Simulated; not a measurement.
# LuNaSe2, a composed functional: a self-consistent calculation at fixed positions

Program: an electronic-structure code (development build), plane waves with its own PAW datasets. The cell is a known structure type with other elements put in, at an estimated volume. It was generated, and needn't be a real material.

## Input

Lengths are in Å, energies in eV and positions fractional. Keys for the starting density, mixing and convergence are left out.

```yaml
crystal:
  lattice:
    - [4.016547, 0.0, 0.0]
    - [-2.008274, 3.478434, 0.0]
    - [0.0, -2.318952, 6.83034]
  atoms:
    - { symbol: Lu, position: [0.5, 0.0, 0.5] }
    - { symbol: Na, position: [0.0, 0.0, 0.0] }
    - { symbol: Se, position: [0.24146, 0.48292, 0.72438] }
    - { symbol: Se, position: [0.75854, 0.51708, 0.27562] }
kpoints:
  mp_grid: { grid: [5, 6, 3], shift: [0.0, 0.0, 0.5] }
magnetization:
  spin_polarized: false
scf:
  occupations: { method: fermi_dirac }
  lower_state_search: "off"
hamiltonian:
  pseudopotentials: { kind: paw }
  xc: { exchange: b88, correlation: lyp }
basis:
  ecutwfc: 420
```

## Result

- Free energy: -27212.4492 eV per cell, -6803.1123 eV per atom (its zero depends on the PAW datasets)
- Energy extrapolated to zero smearing: -27212.4492 eV per cell
- Valence electrons: 66
- k-points at the start of the run: 46
- Spin: not polarised

Electrons near each atom are the smooth valence density's integral over a sphere (radii in Å: Lu 1.40, Na 1.40, Se 1.40). The spheres may overlap, only waves up to 11 Å⁻¹ are summed, and the values aren't ionic charges.

| Atom | Electrons |
|---|---|
| Lu 1 | 22.86 |
| Na 2 | 8.24 |
| Se 3 | 15.21 |
| Se 4 | 15.21 |

Long-wave Fourier components of the smooth valence density, as its integral over the cell times exp(-iG·r), in electrons:

| h k l | d, Å | Re | Im |
|---|---|---|---|
| 0 0 1 | 6.830 | -19.2 | 0.00 |
| 0 1 -1 | 3.429 | -10.1 | 0.00 |
| 1 -1 0 | 3.429 | -10.1 | 0.00 |
| 1 0 0 | 3.429 | -10.1 | 0.00 |
| 0 0 2 | 3.415 | 2.85 | 0.00 |
| 0 1 0 | 3.294 | 1.80 | 0.00 |
| 1 -1 1 | 3.294 | 1.79 | 0.00 |
| 1 0 -1 | 3.294 | 1.80 | 0.00 |
| 0 1 -2 | 2.878 | 44.1 | 0.00 |
| 1 -1 -1 | 2.878 | 44.1 | 0.00 |
| 1 0 1 | 2.878 | 44.1 | 0.00 |
| 0 1 1 | 2.652 | -4.24 | 0.00 |
| 1 0 -2 | 2.652 | -4.24 | 0.00 |
| 1 -1 2 | 2.652 | -4.24 | 0.00 |

This state isn't known to be the ground state.
